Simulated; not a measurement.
# Ag2Cl2Rb2Sc2S4, PBE: a self-consistent calculation at fixed positions

Program: an electronic-structure code (development build), plane waves with its own PAW datasets. The cell is a stack of two films. It was generated, and needn't be a real material.

## Input

Lengths are in Å, energies in eV and positions fractional. Keys for the starting density, mixing and convergence are left out.

```yaml
crystal:
  lattice:
    - [3.766182, -0.041039, 0.022186]
    - [1.84755, 3.263801, 0.000974]
    - [0.129665, -0.068292, 22.280156]
  atoms:
    - { symbol: Ag, position: [0.070551, 0.791152, 0.015234] }
    - { symbol: Ag, position: [0.310823, 0.079188, 0.185215] }
    - { symbol: Cl, position: [0.714728, 0.354336, 0.104531] }
    - { symbol: Cl, position: [0.943232, 0.828723, 0.242101] }
    - { symbol: Rb, position: [0.641499, 0.519757, 0.360134] }
    - { symbol: Rb, position: [0.289287, 0.205494, 0.689457] }
    - { symbol: Sc, position: [0.97957, 0.83472, 0.519215] }
    - { symbol: Sc, position: [0.642542, 0.573609, 0.867223] }
    - { symbol: S, position: [0.621711, 0.571279, 0.586855] }
    - { symbol: S, position: [0.244326, 0.268378, 0.914596] }
    - { symbol: S, position: [0.19111, 0.290022, 0.458898] }
    - { symbol: S, position: [0.954623, 0.93634, 0.80984] }
kpoints:
  mp_grid: { grid: [6, 6, 1], shift: [0.0, 0.0, 0.0] }
magnetization:
  spin_polarized: false
scf:
  occupations: { method: fermi_dirac }
  lower_state_search: "off"
hamiltonian:
  pseudopotentials: { kind: paw }
  xc: pbe
basis:
  ecutwfc: 420
```

## Result

- Free energy: -31768.0746 eV per cell, -2647.3396 eV per atom (its zero depends on the PAW datasets)
- Energy extrapolated to zero smearing: -31768.0619 eV per cell
- Valence electrons: 116
- k-points at the start of the run: 20
- Spin: not polarised

Electrons near each atom are the smooth valence density's integral over a sphere (radii in Å: Ag 1.40, Cl 1.28, Rb 1.40, Sc 1.40, S 1.32). The spheres may overlap, only waves up to 11 Å⁻¹ are summed, and the values aren't ionic charges.

| Atom | Electrons |
|---|---|
| Ag 1 | 17.76 |
| Ag 2 | 18.04 |
| Cl 3 | 6.17 |
| Cl 4 | 6.32 |
| Rb 5 | 7.51 |
| Rb 6 | 7.49 |
| Sc 7 | 9.71 |
| Sc 8 | 9.90 |
| S 9 | 5.39 |
| S 10 | 5.52 |
| S 11 | 5.54 |
| S 12 | 5.45 |

Long-wave Fourier components of the smooth valence density, as its integral over the cell times exp(-iG·r), in electrons:

| h k l | d, Å | Re | Im |
|---|---|---|---|
| 0 0 1 | 22.279 | 16.2 | -9.38 |
| 0 0 2 | 11.139 | 8.07 | -7.04 |
| 0 0 3 | 7.426 | -15.0 | 8.52 |
| 0 0 4 | 5.570 | 5.68 | 6.42 |
| 0 0 5 | 4.456 | 12.2 | -5.00 |
| 0 0 6 | 3.713 | 24.4 | -28.6 |
| 1 0 0 | 3.297 | 10.4 | -10.8 |
| 0 1 0 | 3.284 | 7.60 | 8.31 |
| 1 0 1 | 3.268 | -2.01 | -6.26 |
| 1 0 -1 | 3.256 | 10.8 | -7.34 |
| 0 1 -1 | 3.251 | 7.59 | 14.8 |
| 0 1 1 | 3.246 | 2.75 | -4.44 |
| 1 1 0 | 3.236 | 1.59 | -1.58 |
| 1 1 1 | 3.206 | 2.83 | 4.52 |

This state isn't known to be the ground state.
